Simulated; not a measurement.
# Si2Tm, r2SCAN +U: a self-consistent calculation at fixed positions

Program: an electronic-structure code (development build), plane waves with its own PAW datasets. The cell is strained, with displaced atoms. It was generated, and needn't be a real material.

## Input

Lengths are in Å, energies in eV and positions fractional. Keys for the starting density, mixing and convergence are left out.

```yaml
crystal:
  lattice:
    - [3.647885, -0.007601, 0.046775]
    - [-1.830526, 3.2272, -0.082924]
    - [0.050631, -0.074415, 4.008169]
  atoms:
    - { symbol: Si, position: [0.32773, 0.67339, 0.522843] }
    - { symbol: Si, position: [0.669376, 0.302676, 0.516407] }
    - { symbol: Tm, position: [0.000973, 0.999284, 0.999355], spin: 2.0 }
kpoints:
  mp_grid: { grid: [6, 6, 5], shift: [0.5, 0.0, 0.5] }
magnetization:
  spin_polarized: true
scf:
  occupations: { method: gaussian, width: 0.036 }
hamiltonian:
  pseudopotentials: { kind: paw }
  xc: r2scan
  hubbard:
    projectors: all-electron-ortho-atomic
    sites: [{ species: Tm, l: f, u_eff: 6.25 }]
basis:
  ecutwfc: 500
```

## Result

- Free energy: -14200.6894 eV per cell, -4733.5631 eV per atom (its zero depends on the PAW datasets)
- Energy extrapolated to zero smearing: -14200.6890 eV per cell
- Valence electrons: 31
- k-points at the start of the run: 90
- Spin: collinear
- Total spin moment of the cell: about 2.0 μB

Electrons near each atom are the smooth valence density's integral over a sphere (radii in Å: Si 1.40, Tm 1.40). The spheres may overlap, only waves up to 11 Å⁻¹ are summed, and the values aren't ionic charges. The spin moments are the program's own, from other spheres that don't overlap.

| Atom | Electrons | Spin moment, μB |
|---|---|---|
| Si 1 | 4.30 | 0.00 |
| Si 2 | 4.29 | 0.00 |
| Tm 3 | 20.97 | 2.00 |

Eigenvalues of the Hubbard occupation matrices (spin up; spin down):

- Tm 3 4f: 1.00 1.00 1.00 1.00 1.00 1.00 1.00; 0.01 0.03 1.00 1.00 1.00 1.00 1.00

Long-wave Fourier components of the smooth valence density, as its integral over the cell times exp(-iG·r), in electrons:

| h k l | d, Å | Re | Im |
|---|---|---|---|
| 0 0 1 | 4.005 | 14.0 | 0.59 |
| 0 1 0 | 3.222 | 15.2 | -0.01 |
| 1 -1 0 | 3.179 | 14.4 | -0.05 |
| 1 0 0 | 3.169 | 14.8 | -0.11 |
| 0 1 -1 | 2.557 | 14.5 | 0.10 |
| 1 -1 1 | 2.540 | 14.7 | -0.24 |
| 1 0 1 | 2.490 | 14.3 | -0.09 |
| 1 0 -1 | 2.481 | 14.2 | -0.08 |
| 0 1 1 | 2.466 | 14.0 | 0.10 |
| 1 -1 -1 | 2.442 | 14.2 | -0.16 |
| 0 0 2 | 2.003 | 11.4 | 0.05 |
| 1 -2 0 | 1.853 | 10.3 | -0.13 |
| 1 1 0 | 1.848 | 10.3 | -0.04 |
| 2 -1 0 | 1.823 | 10.1 | -0.16 |

This state isn't known to be the ground state. An open f shell has many self-consistent states, and a run often ends in a higher one.
